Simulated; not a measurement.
# Rb2Cl6V2Br, PBE: a self-consistent calculation at fixed positions

Program: an electronic-structure code (development build), plane waves with its own PAW datasets. The cell is a crystal's, with a point defect. It was generated, and needn't be a real material.

## Input

Lengths are in Å, energies in eV and positions fractional. Keys for the starting density, mixing and convergence are left out.

```yaml
crystal:
  lattice:
    - [7.388315, 0.070892, -0.062727]
    - [-3.632763, 6.378701, -0.106642]
    - [-0.053244, -0.135263, 6.245319]
  atoms:
    - { symbol: Rb, position: [0.327192, 0.682124, 0.768095] }
    - { symbol: Rb, position: [0.671925, 0.331599, 0.239368] }
    - { symbol: Cl, position: [0.16567, 0.334994, 0.259947] }
    - { symbol: Cl, position: [0.845114, 0.149288, 0.740834] }
    - { symbol: Cl, position: [0.653598, 0.806213, 0.239371] }
    - { symbol: Cl, position: [0.82311, 0.6564, 0.721396] }
    - { symbol: Cl, position: [0.183718, 0.85621, 0.269938] }
    - { symbol: Cl, position: [0.329502, 0.169713, 0.767444] }
    - { symbol: V, position: [0.982279, 0.981171, 0.994005] }
    - { symbol: V, position: [0.015247, 0.997876, 0.486465] }
    - { symbol: Br, position: [0.849342, 0.4203, 0.753093] }
kpoints:
  mp_grid: { grid: [3, 3, 3], shift: [0.5, 0.0, 0.0] }
magnetization:
  spin_polarized: false
scf:
  occupations: { method: cold, width: 0.0368 }
  lower_state_search: "off"
hamiltonian:
  pseudopotentials: { kind: paw }
  xc: pbe
basis:
  ecutwfc: 420
```

## Result

- Free energy: -21623.2741 eV per cell, -1965.7522 eV per atom (its zero depends on the PAW datasets)
- Energy extrapolated to zero smearing: -21623.2714 eV per cell
- Valence electrons: 93
- k-points at the start of the run: 14
- Spin: not polarised

Electrons near each atom are the smooth valence density's integral over a sphere (radii in Å: Rb 1.40, Cl 1.28, V 1.40, Br 1.40). The spheres may overlap, only waves up to 11 Å⁻¹ are summed, and the values aren't ionic charges.

| Atom | Electrons |
|---|---|
| Rb 1 | 7.44 |
| Rb 2 | 7.44 |
| Cl 3 | 6.18 |
| Cl 4 | 6.61 |
| Cl 5 | 6.18 |
| Cl 6 | 6.75 |
| Cl 7 | 6.23 |
| Cl 8 | 6.20 |
| V 9 | 11.77 |
| V 10 | 11.86 |
| Br 11 | 7.33 |

Long-wave Fourier components of the smooth valence density, as its integral over the cell times exp(-iG·r), in electrons:

| h k l | d, Å | Re | Im |
|---|---|---|---|
| 1 0 0 | 6.452 | 24.7 | 3.90 |
| 0 1 0 | 6.409 | 17.4 | -0.87 |
| 1 -1 0 | 6.349 | 17.4 | -3.83 |
| 0 0 1 | 6.240 | -0.04 | 4.72 |
| 0 1 -1 | 4.570 | -0.54 | 4.06 |
| 1 0 -1 | 4.568 | 0.47 | -1.59 |
| 1 -1 1 | 4.466 | -0.06 | -2.75 |
| 1 -1 -1 | 4.435 | -0.56 | 6.35 |
| 1 0 1 | 4.407 | -4.22 | 4.62 |
| 0 1 1 | 4.378 | 0.31 | -3.15 |
| 1 1 0 | 3.729 | 19.6 | -5.48 |
| 2 -1 0 | 3.693 | 19.3 | -2.58 |
| 1 -2 0 | 3.669 | 24.1 | -1.90 |
| 1 1 -1 | 3.267 | -1.41 | 3.46 |

This state isn't known to be the ground state.
